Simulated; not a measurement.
# O4F2Sn2, a composed functional: a self-consistent calculation at fixed positions

Program: an electronic-structure code (development build), plane waves with its own PAW datasets. The cell is a known structure type with other elements put in, at an estimated volume. It was generated, and needn't be a real material.

## Input

Lengths are in Å, energies in eV and positions fractional. Keys for the starting density, mixing and convergence are left out.

```yaml
crystal:
  lattice:
    - [1.632526, 2.827616, 0.0]
    - [-1.632526, 2.827616, 0.0]
    - [0.0, 0.0, 12.262525]
  atoms:
    - { symbol: O, position: [0.3333, 0.3334, 0.0841] }
    - { symbol: O, position: [0.6666, 0.6667, 0.5841] }
    - { symbol: O, position: [0.3333, 0.3334, 0.4159] }
    - { symbol: O, position: [0.6667, 0.6667, 0.9159] }
    - { symbol: F, position: [0.3333, 0.3334, 0.25] }
    - { symbol: F, position: [0.6666, 0.6667, 0.75] }
    - { symbol: Sn, position: [0.0, 0.0, 0.0] }
    - { symbol: Sn, position: [0.0, 0.0, 0.5] }
kpoints:
  mp_grid: { grid: [6, 6, 2], shift: [0.0, 0.0, 0.0] }
magnetization:
  spin_polarized: false
scf:
  occupations: { method: fermi_dirac, width: 0.0667 }
  lower_state_search: "off"
hamiltonian:
  pseudopotentials: { kind: paw }
  xc:
    exchange: { pbe: { weight: 1.0, kappa: 0.564, mu: 0.1082 } }
    correlation: pbesol
basis:
  ecutwfc: 420
```

## Result

- Free energy: -15692.2863 eV per cell, -1961.5358 eV per atom (its zero depends on the PAW datasets)
- Energy extrapolated to zero smearing: -15692.2457 eV per cell
- Valence electrons: 66
- k-points at the start of the run: 40
- Spin: not polarised

Electrons near each atom are the smooth valence density's integral over a sphere (radii in Å: O 0.95, F 0.96, Sn 1.40). The spheres may overlap, only waves up to 11 Å⁻¹ are summed, and the values aren't ionic charges.

| Atom | Electrons |
|---|---|
| O 1 | 5.57 |
| O 2 | 5.57 |
| O 3 | 5.57 |
| O 4 | 5.57 |
| F 5 | 6.43 |
| F 6 | 6.43 |
| Sn 7 | 12.46 |
| Sn 8 | 12.46 |

Long-wave Fourier components of the smooth valence density, as its integral over the cell times exp(-iG·r), in electrons:

| h k l | d, Å | Re | Im |
|---|---|---|---|
| 0 0 2 | 6.131 | 20.9 | 0.00 |
| 0 0 4 | 3.066 | 18.8 | 0.00 |
| 0 1 0 | 2.828 | 1.61 | 0.00 |
| 1 0 0 | 2.828 | 1.61 | 0.00 |
| 1 1 0 | 2.828 | 1.62 | 0.00 |
| 0 1 1 | 2.755 | -16.0 | 0.01 |
| 0 1 -1 | 2.755 | 16.0 | -0.01 |
| 1 0 1 | 2.755 | -16.0 | 0.00 |
| 1 0 -1 | 2.755 | 16.0 | 0.01 |
| 1 1 1 | 2.755 | 16.0 | 0.00 |
| 1 1 -1 | 2.755 | -16.0 | 0.00 |
| 0 1 2 | 2.568 | 15.0 | 0.00 |
| 0 1 -2 | 2.568 | 15.0 | 0.00 |
| 1 0 2 | 2.568 | 15.0 | 0.00 |

This state isn't known to be the ground state.
